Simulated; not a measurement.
# Sr2I8LaAl, PBE: a self-consistent calculation at fixed positions

Program: an electronic-structure code (development build), plane waves with its own PAW datasets. The cell is a crystal's, with a point defect. It was generated, and needn't be a real material.

## Input

Lengths are in Å, energies in eV and positions fractional. Keys for the starting density, mixing and convergence are left out.

```yaml
crystal:
  lattice:
    - [-1.437883, -0.099113, 7.98582]
    - [7.11624, 0.094044, 0.13138]
    - [2.933259, 7.287036, 3.990038]
  atoms:
    - { symbol: Sr, position: [0.376038, 0.548365, 0.274392] }
    - { symbol: Sr, position: [0.638665, 0.43853, 0.738149] }
    - { symbol: I, position: [0.361176, 0.667255, 0.878828] }
    - { symbol: I, position: [0.772781, 0.956527, 0.859589] }
    - { symbol: I, position: [0.744114, 0.40147, 0.055097] }
    - { symbol: I, position: [0.211369, 0.000989, 0.200283] }
    - { symbol: I, position: [0.916827, 0.349936, 0.384652] }
    - { symbol: I, position: [0.753454, 0.796414, 0.324552] }
    - { symbol: I, position: [0.090294, 0.684629, 0.615329] }
    - { symbol: I, position: [0.297352, 0.123922, 0.634312] }
    - { symbol: La, position: [0.01531, 0.775026, 0.966999] }
    - { symbol: Al, position: [0.957886, 0.15264, 0.043037] }
kpoints:
  mp_grid: { grid: [3, 3, 3], shift: [0.0, 0.5, 0.0] }
magnetization:
  spin_polarized: false
scf:
  occupations: { method: fermi_dirac }
  lower_state_search: "off"
hamiltonian:
  pseudopotentials: { kind: paw }
  xc: pbe
total_charge: -2
basis:
  ecutwfc: 420
```

## Result

- Free energy: -73970.6345 eV per cell, -6164.2195 eV per atom (its zero depends on the PAW datasets)
- Energy extrapolated to zero smearing: -73970.5590 eV per cell
- Valence electrons: 172
- k-points at the start of the run: 14
- Spin: not polarised

Electrons near each atom are the smooth valence density's integral over a sphere (radii in Å: Sr 1.40, I 1.40, La 1.40, Al 1.40). The spheres may overlap, only waves up to 11 Å⁻¹ are summed, and the values aren't ionic charges.

| Atom | Electrons |
|---|---|
| Sr 1 | 8.02 |
| Sr 2 | 8.05 |
| I 3 | 15.28 |
| I 4 | 15.28 |
| I 5 | 15.33 |
| I 6 | 15.18 |
| I 7 | 15.19 |
| I 8 | 15.28 |
| I 9 | 15.24 |
| I 10 | 15.27 |
| La 11 | 8.62 |
| Al 12 | 2.15 |

Long-wave Fourier components of the smooth valence density, as its integral over the cell times exp(-iG·r), in electrons:

| h k l | d, Å | Re | Im |
|---|---|---|---|
| 0 0 1 | 7.287 | 9.11 | 1.76 |
| 1 0 0 | 7.079 | 17.4 | 4.09 |
| 1 0 1 | 6.961 | 0.97 | 3.80 |
| 0 1 1 | 6.385 | -5.33 | 11.5 |
| 0 1 0 | 6.274 | -2.48 | 19.6 |
| 1 -1 0 | 5.753 | -1.07 | -17.2 |
| 1 1 1 | 4.910 | 2.50 | 7.72 |
| 1 -1 -1 | 4.589 | 1.95 | 11.2 |
| 1 -1 1 | 4.446 | 2.32 | -2.36 |
| 1 0 -1 | 4.191 | -19.8 | 20.6 |
| 1 0 2 | 4.117 | -20.4 | 7.43 |
| 1 1 2 | 4.078 | -7.33 | 6.42 |
| 1 1 0 | 4.065 | 12.2 | -9.16 |
| 0 1 2 | 4.038 | -32.2 | -10.7 |

This state isn't known to be the ground state.
